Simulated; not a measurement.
# H12Hf6, PBE: a self-consistent calculation at fixed positions

Program: an electronic-structure code (development build), plane waves with its own PAW datasets. The cell is a slab in vacuum. It was generated, and needn't be a real material.

## Input

Lengths are in Å, energies in eV and positions fractional. Keys for the starting density, mixing and convergence are left out.

```yaml
crystal:
  lattice:
    - [3.223479, 0.0, 0.0]
    - [-0.351831, -3.348024, 0.0]
    - [0.0, 0.0, 28.159606]
  atoms:
    - { symbol: H, position: [0.090313, 0.333276, 0.022855] }
    - { symbol: H, position: [0.559155, 0.747303, 0.114648] }
    - { symbol: H, position: [0.109805, 0.252287, 0.195783] }
    - { symbol: H, position: [0.592902, 0.676385, 0.287476] }
    - { symbol: H, position: [0.010781, 0.248139, 0.403525] }
    - { symbol: H, position: [0.5279, 0.707073, 0.472416] }
    - { symbol: H, position: [0.515572, 0.864941, 0.027198] }
    - { symbol: H, position: [0.064259, 0.337446, 0.109835] }
    - { symbol: H, position: [0.5775, 0.759711, 0.205476] }
    - { symbol: H, position: [0.990321, 0.26574, 0.292027] }
    - { symbol: H, position: [0.622162, 0.708401, 0.380333] }
    - { symbol: H, position: [0.134898, 0.184406, 0.475677] }
    - { symbol: Hf, position: [0.639183, 0.372034, 0.065604] }
    - { symbol: Hf, position: [0.085545, 0.861524, 0.152783] }
    - { symbol: Hf, position: [0.63102, 0.313797, 0.255266] }
    - { symbol: Hf, position: [0.054268, 0.765873, 0.342889] }
    - { symbol: Hf, position: [0.545374, 0.225647, 0.435804] }
    - { symbol: Hf, position: [0.028865, 0.650554, 0.517227] }
kpoints:
  mp_grid: { grid: [6, 5, 1], shift: [0.0, 0.0, 0.0] }
magnetization:
  spin_polarized: false
scf:
  occupations: { method: fermi_dirac }
  lower_state_search: "off"
hamiltonian:
  pseudopotentials: { kind: paw }
  xc: pbe
basis:
  ecutwfc: 420
```

## Result

- Free energy: -94519.1661 eV per cell, -5251.0648 eV per atom (its zero depends on the PAW datasets)
- Energy extrapolated to zero smearing: -94519.0885 eV per cell
- Valence electrons: 168
- k-points at the start of the run: 16
- Spin: not polarised

Electrons near each atom are the smooth valence density's integral over a sphere (radii in Å: H 0.66, Hf 1.40). The spheres may overlap, only waves up to 11 Å⁻¹ are summed, and the values aren't ionic charges.

| Atom | Electrons |
|---|---|
| H 1 | 0.68 |
| H 2 | 0.76 |
| H 3 | 0.72 |
| H 4 | 0.85 |
| H 5 | 0.76 |
| H 6 | 0.76 |
| H 7 | 0.66 |
| H 8 | 0.75 |
| H 9 | 0.67 |
| H 10 | 0.83 |
| H 11 | 0.75 |
| H 12 | 0.79 |
| Hf 13 | 24.05 |
| Hf 14 | 24.12 |
| Hf 15 | 24.42 |
| Hf 16 | 24.01 |
| Hf 17 | 24.33 |
| Hf 18 | 23.90 |

Long-wave Fourier components of the smooth valence density, as its integral over the cell times exp(-iG·r), in electrons:

| h k l | d, Å | Re | Im |
|---|---|---|---|
| 0 0 1 | 28.160 | -26.0 | -93.3 |
| 0 0 2 | 14.080 | 16.8 | -4.78 |
| 0 0 3 | 9.386 | -21.5 | -27.4 |
| 0 0 4 | 7.040 | 8.89 | -14.5 |
| 0 0 5 | 5.632 | -27.1 | -8.68 |
| 0 0 6 | 4.693 | 2.43 | -4.17 |
| 0 0 7 | 4.023 | -7.88 | 0.52 |
| 0 0 8 | 3.520 | -3.36 | -18.4 |
| 0 1 0 | 3.348 | -15.0 | -1.30 |
| 0 1 1 | 3.325 | -1.62 | -11.9 |
| 0 1 -1 | 3.325 | 6.56 | -11.0 |
| 0 1 2 | 3.257 | -10.0 | 1.11 |
| 0 1 -2 | 3.257 | -18.3 | -6.00 |
| 1 0 0 | 3.206 | 8.95 | 13.8 |

This state isn't known to be the ground state.
